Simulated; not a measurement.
# HfBr4O4N2, a composed functional: a self-consistent calculation at fixed positions

Program: an electronic-structure code (development build), plane waves with its own PAW datasets. The cell is a known structure type with other elements put in, then strained and with its atoms displaced. It was generated, and needn't be a real material.

## Input

Lengths are in Å, energies in eV and positions fractional. Keys for the starting density, mixing and convergence are left out.

```yaml
crystal:
  lattice:
    - [6.66783, 0.041304, 0.020213]
    - [-2.956074, 5.965769, 0.0697]
    - [-0.650344, -1.418037, 7.354366]
  atoms:
    - { symbol: Hf, position: [0.018948, 0.517109, 0.024696] }
    - { symbol: Br, position: [0.413155, 0.674247, 0.853428] }
    - { symbol: Br, position: [0.623647, 0.310111, 0.159694] }
    - { symbol: Br, position: [0.211968, 0.739153, 0.326842] }
    - { symbol: Br, position: [0.759513, 0.266704, 0.648086] }
    - { symbol: O, position: [0.960867, 0.74814, 0.954715] }
    - { symbol: O, position: [0.04158, 0.244871, 0.021703] }
    - { symbol: O, position: [0.233222, 0.24517, 0.44548] }
    - { symbol: O, position: [0.782922, 0.757564, 0.599412] }
    - { symbol: "N", position: [0.192074, 0.068844, 0.739703] }
    - { symbol: "N", position: [0.742606, 0.91356, 0.267048] }
kpoints:
  mp_grid: { grid: [3, 3, 3], shift: [0.5, 0.0, 0.0] }
magnetization:
  spin_polarized: false
scf:
  occupations: { method: fermi_dirac }
  lower_state_search: "off"
hamiltonian:
  pseudopotentials: { kind: paw }
  xc:
    exchange: { pbe: { weight: 1.0, kappa: 0.633, mu: 0.2323 } }
    correlation: pbe
basis:
  ecutwfc: 420
```

## Result

- Free energy: -29888.0518 eV per cell, -2717.0956 eV per atom (its zero depends on the PAW datasets)
- Energy extrapolated to zero smearing: -29887.6603 eV per cell
- Valence electrons: 88
- k-points at the start of the run: 14
- Spin: not polarised

Electrons near each atom are the smooth valence density's integral over a sphere (radii in Å: Hf 1.40, Br 1.40, O 0.95, N 1.02). The spheres may overlap, only waves up to 11 Å⁻¹ are summed, and the values aren't ionic charges.

| Atom | Electrons |
|---|---|
| Hf 1 | 24.57 |
| Br 2 | 5.80 |
| Br 3 | 5.84 |
| Br 4 | 5.98 |
| Br 5 | 5.73 |
| O 6 | 5.47 |
| O 7 | 5.45 |
| O 8 | 5.05 |
| O 9 | 5.05 |
| N 10 | 3.88 |
| N 11 | 3.90 |

Long-wave Fourier components of the smooth valence density, as its integral over the cell times exp(-iG·r), in electrons:

| h k l | d, Å | Re | Im |
|---|---|---|---|
| 0 0 1 | 7.374 | 24.4 | -2.22 |
| 1 0 0 | 5.922 | 29.6 | -1.46 |
| 0 1 0 | 5.891 | -19.8 | 2.67 |
| 1 -1 0 | 5.649 | -16.7 | -0.23 |
| 0 1 -1 | 5.057 | -22.2 | 0.36 |
| 1 0 -1 | 5.009 | 26.0 | -0.80 |
| 1 -1 1 | 4.532 | -22.6 | 8.64 |
| 1 -1 -1 | 4.439 | -24.9 | -5.76 |
| 1 0 1 | 4.305 | 23.1 | -3.95 |
| 0 1 1 | 4.253 | -24.7 | 6.44 |
| 0 0 2 | 3.687 | 19.7 | -6.12 |
| 1 1 0 | 3.464 | -18.9 | 4.28 |
| 0 1 -2 | 3.406 | -13.7 | -7.04 |
| 1 1 -1 | 3.399 | -20.0 | 0.41 |

This state isn't known to be the ground state.
